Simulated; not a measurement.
# Fe3F9, PBE +U: a self-consistent calculation at fixed positions

Program: an electronic-structure code (development build), plane waves with its own PAW datasets. The cell is strained, with displaced atoms. It was generated, and needn't be a real material.

## Input

Lengths are in Å, energies in eV and positions fractional. Keys for the starting density, mixing and convergence are left out.

```yaml
crystal:
  lattice:
    - [2.708241, 4.479088, -0.023886]
    - [-2.48237, 4.348682, 0.007751]
    - [-0.040519, -0.011931, 6.492253]
  atoms:
    - { symbol: Fe, position: [0.0175, 0.974727, 0.007546], spin: 4.0 }
    - { symbol: Fe, position: [0.353973, 0.345446, 0.68958], spin: 4.0 }
    - { symbol: Fe, position: [0.687491, 0.673718, 0.35324], spin: 4.0 }
    - { symbol: F, position: [0.624167, 0.035408, 0.453264] }
    - { symbol: F, position: [0.312812, 0.666497, 0.495547] }
    - { symbol: F, position: [0.009977, 0.294036, 0.466966] }
    - { symbol: F, position: [0.161857, 0.61491, 0.168918] }
    - { symbol: F, position: [0.15686, 0.193668, 0.175816] }
    - { symbol: F, position: [0.672305, 0.16188, 0.149487] }
    - { symbol: F, position: [0.842609, 0.328389, 0.84039] }
    - { symbol: F, position: [0.363877, 0.823184, 0.841609] }
    - { symbol: F, position: [0.831494, 0.818849, 0.83807] }
kpoints:
  mp_grid: { grid: [4, 4, 3], shift: [0.0, 0.0, 0.5] }
magnetization:
  spin_polarized: true
scf:
  occupations: { method: cold, width: 0.021 }
  lower_state_search: full
hamiltonian:
  pseudopotentials: { kind: paw }
  xc: pbe
  hubbard:
    projectors: all-electron-ortho-atomic
    sites: [{ species: Fe, l: d, u: 4.59, j: 1.0 }]
basis:
  ecutwfc: 420
```

## Result

- Free energy: -20705.8085 eV per cell, -1725.4840 eV per atom (its zero depends on the PAW datasets)
- Energy extrapolated to zero smearing: -20705.8086 eV per cell
- Valence electrons: 111
- k-points at the start of the run: 26
- Spin: collinear
- Total spin moment of the cell: about 3.0 μB

Electrons near each atom are the smooth valence density's integral over a sphere (radii in Å: Fe 1.40, F 0.96). The spheres may overlap, only waves up to 11 Å⁻¹ are summed, and the values aren't ionic charges. The spin moments are the program's own, from other spheres that don't overlap.

| Atom | Electrons | Spin moment, μB |
|---|---|---|
| Fe 1 | 16.53 | 3.33 |
| Fe 2 | 14.68 | 3.36 |
| Fe 3 | 15.13 | -3.52 |
| F 4 | 6.73 | -0.14 |
| F 5 | 6.68 | 0.00 |
| F 6 | 6.62 | -0.26 |
| F 7 | 6.64 | -0.01 |
| F 8 | 6.63 | -0.10 |
| F 9 | 6.67 | 0.01 |
| F 10 | 6.65 | -0.01 |
| F 11 | 6.64 | 0.02 |
| F 12 | 6.66 | 0.05 |

Long-wave Fourier components of the smooth valence density, as its integral over the cell times exp(-iG·r), in electrons:

| h k l | d, Å | Re | Im |
|---|---|---|---|
| 0 0 1 | 6.492 | 1.63 | -2.45 |
| 1 0 0 | 4.572 | 5.75 | -0.59 |
| 1 1 0 | 4.410 | 3.67 | 3.66 |
| 0 1 0 | 4.374 | 4.00 | -0.45 |
| 1 0 -1 | 3.760 | 11.4 | 3.91 |
| 1 0 1 | 3.716 | 30.3 | -6.44 |
| 1 1 -1 | 3.653 | 26.8 | -2.23 |
| 1 1 1 | 3.642 | 11.0 | 6.75 |
| 0 1 1 | 3.642 | 25.0 | -2.14 |
| 0 1 -1 | 3.613 | 12.4 | 2.50 |
| 0 0 2 | 3.246 | 0.44 | 8.35 |
| 1 0 -2 | 2.662 | 36.0 | 2.60 |
| 1 0 2 | 2.631 | -11.6 | 0.53 |
| 1 1 -2 | 2.618 | -8.28 | 2.16 |

This state isn't known to be the ground state.
